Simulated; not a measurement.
# La2Sb2, PBEsol: a self-consistent calculation at fixed positions

Program: an electronic-structure code (development build), plane waves with its own PAW datasets. The cell is strained, with displaced atoms. It was generated, and needn't be a real material.

## Input

Lengths are in Å, energies in eV and positions fractional. Keys for the starting density, mixing and convergence are left out.

```yaml
crystal:
  lattice:
    - [-3.079376, 6.199744, 3.251074]
    - [3.165153, -0.038769, 3.414389]
    - [3.077407, 3.0744, 0.048976]
  atoms:
    - { symbol: La, position: [0.021929, 0.992995, 0.955315] }
    - { symbol: La, position: [0.492472, 0.496633, 0.061512] }
    - { symbol: Sb, position: [0.253321, 0.751845, 0.500286] }
    - { symbol: Sb, position: [0.753587, 0.270372, 0.534342] }
kpoints:
  mp_grid: { grid: [3, 5, 5], shift: [0.5, 0.0, 0.0] }
magnetization:
  spin_polarized: false
scf:
  occupations: { method: fermi_dirac, width: 0.0955 }
  lower_state_search: "off"
hamiltonian:
  pseudopotentials: { kind: paw }
  xc: pbesol
basis:
  ecutwfc: 420
```

## Result

- Free energy: -25142.8946 eV per cell, -6285.7236 eV per atom (its zero depends on the PAW datasets)
- Energy extrapolated to zero smearing: -25142.8803 eV per cell
- Valence electrons: 52
- k-points at the start of the run: 38
- Spin: not polarised

Electrons near each atom are the smooth valence density's integral over a sphere (radii in Å: La 1.40, Sb 1.40). The spheres may overlap, only waves up to 11 Å⁻¹ are summed, and the values aren't ionic charges.

| Atom | Electrons |
|---|---|
| La 1 | 8.26 |
| La 2 | 8.25 |
| Sb 3 | 13.42 |
| Sb 4 | 13.28 |

Long-wave Fourier components of the smooth valence density, as its integral over the cell times exp(-iG·r), in electrons:

| h k l | d, Å | Re | Im |
|---|---|---|---|
| 1 0 0 | 7.249 | -0.05 | -1.64 |
| 0 1 0 | 4.041 | -1.28 | 0.26 |
| 0 1 1 | 3.782 | 3.52 | 3.15 |
| 1 -1 0 | 3.745 | -10.1 | -1.87 |
| 1 0 1 | 3.741 | -1.99 | 2.94 |
| 1 1 1 | 3.683 | -9.76 | 3.42 |
| 2 0 0 | 3.624 | -10.3 | -0.05 |
| 0 0 1 | 3.612 | -10.4 | 1.70 |
| 1 1 0 | 3.347 | 28.9 | -1.91 |
| 1 -1 -1 | 3.098 | 25.3 | 2.65 |
| 2 0 1 | 3.096 | 26.1 | -3.92 |
| 2 1 1 | 2.942 | -2.69 | 1.93 |
| 2 -1 0 | 2.894 | 0.78 | -1.39 |
| 1 0 -1 | 2.887 | 1.85 | -2.95 |

This state isn't known to be the ground state.
